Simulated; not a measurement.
# Co2N4C2, PBE: a self-consistent calculation at fixed positions

Program: an electronic-structure code (development build), plane waves with its own PAW datasets. The cell is strained, with displaced atoms. It was generated, and needn't be a real material.

## Input

Lengths are in Å, energies in eV and positions fractional. Keys for the starting density, mixing and convergence are left out.

```yaml
crystal:
  lattice:
    - [1.545275, 2.736741, 0.008801]
    - [-1.582756, 2.75838, 0.009753]
    - [-0.002781, 0.031308, 9.195553]
  atoms:
    - { symbol: Co, position: [0.979172, 0.040378, 0.49602] }
    - { symbol: Co, position: [0.980214, 0.006414, 0.00034] }
    - { symbol: "N", position: [0.68992, 0.628815, 0.385761] }
    - { symbol: "N", position: [0.302475, 0.362159, 0.880175] }
    - { symbol: "N", position: [0.646413, 0.687698, 0.121624] }
    - { symbol: "N", position: [0.314981, 0.381487, 0.621417] }
    - { symbol: C, position: [0.643624, 0.692884, 0.250397] }
    - { symbol: C, position: [0.331277, 0.344848, 0.743506] }
kpoints:
  mp_grid: { grid: [7, 7, 2], shift: [0.0, 0.5, 0.0] }
magnetization:
  spin_polarized: false
scf:
  occupations: { method: fermi_dirac }
  lower_state_search: "off"
hamiltonian:
  pseudopotentials: { kind: paw }
  xc: pbe
basis:
  ecutwfc: 420
```

## Result

- Free energy: -12286.4857 eV per cell, -1535.8107 eV per atom (its zero depends on the PAW datasets)
- Energy extrapolated to zero smearing: -12286.4149 eV per cell
- Valence electrons: 62
- k-points at the start of the run: 50
- Spin: not polarised

Electrons near each atom are the smooth valence density's integral over a sphere (radii in Å: Co 1.39, N 1.02, C 1.06). The spheres may overlap, only waves up to 11 Å⁻¹ are summed, and the values aren't ionic charges.

| Atom | Electrons |
|---|---|
| Co 1 | 16.87 |
| Co 2 | 16.72 |
| N 3 | 5.32 |
| N 4 | 5.27 |
| N 5 | 5.43 |
| N 6 | 5.57 |
| C 7 | 5.30 |
| C 8 | 5.52 |

Long-wave Fourier components of the smooth valence density, as the integral over the cell of the density times exp(-iG·r), in electrons:

| h k l | d, Å | Re | Im |
|---|---|---|---|
| 0 0 1 | 9.195 | -0.27 | -0.32 |
| 0 0 2 | 4.598 | 24.6 | 0.44 |
| 0 0 3 | 3.065 | 0.01 | -1.22 |
| 1 1 0 | 2.747 | 16.4 | -0.26 |
| 0 1 0 | 2.734 | 14.0 | -2.65 |
| 1 0 0 | 2.702 | 16.2 | 2.40 |
| 1 1 1 | 2.637 | -11.1 | 2.29 |
| 1 1 -1 | 2.627 | 10.2 | 2.40 |
| 0 1 1 | 2.624 | 10.9 | 1.32 |
| 0 1 -1 | 2.618 | -8.18 | 4.16 |
| 1 0 1 | 2.595 | 10.1 | -0.04 |
| 1 0 -1 | 2.591 | -10.6 | -0.85 |
| 1 1 2 | 2.365 | 23.5 | -0.30 |
| 0 1 2 | 2.354 | 23.2 | -3.16 |

This state isn't known to be the ground state. Spin polarisation was switched off, and a magnetic state may lie much lower.
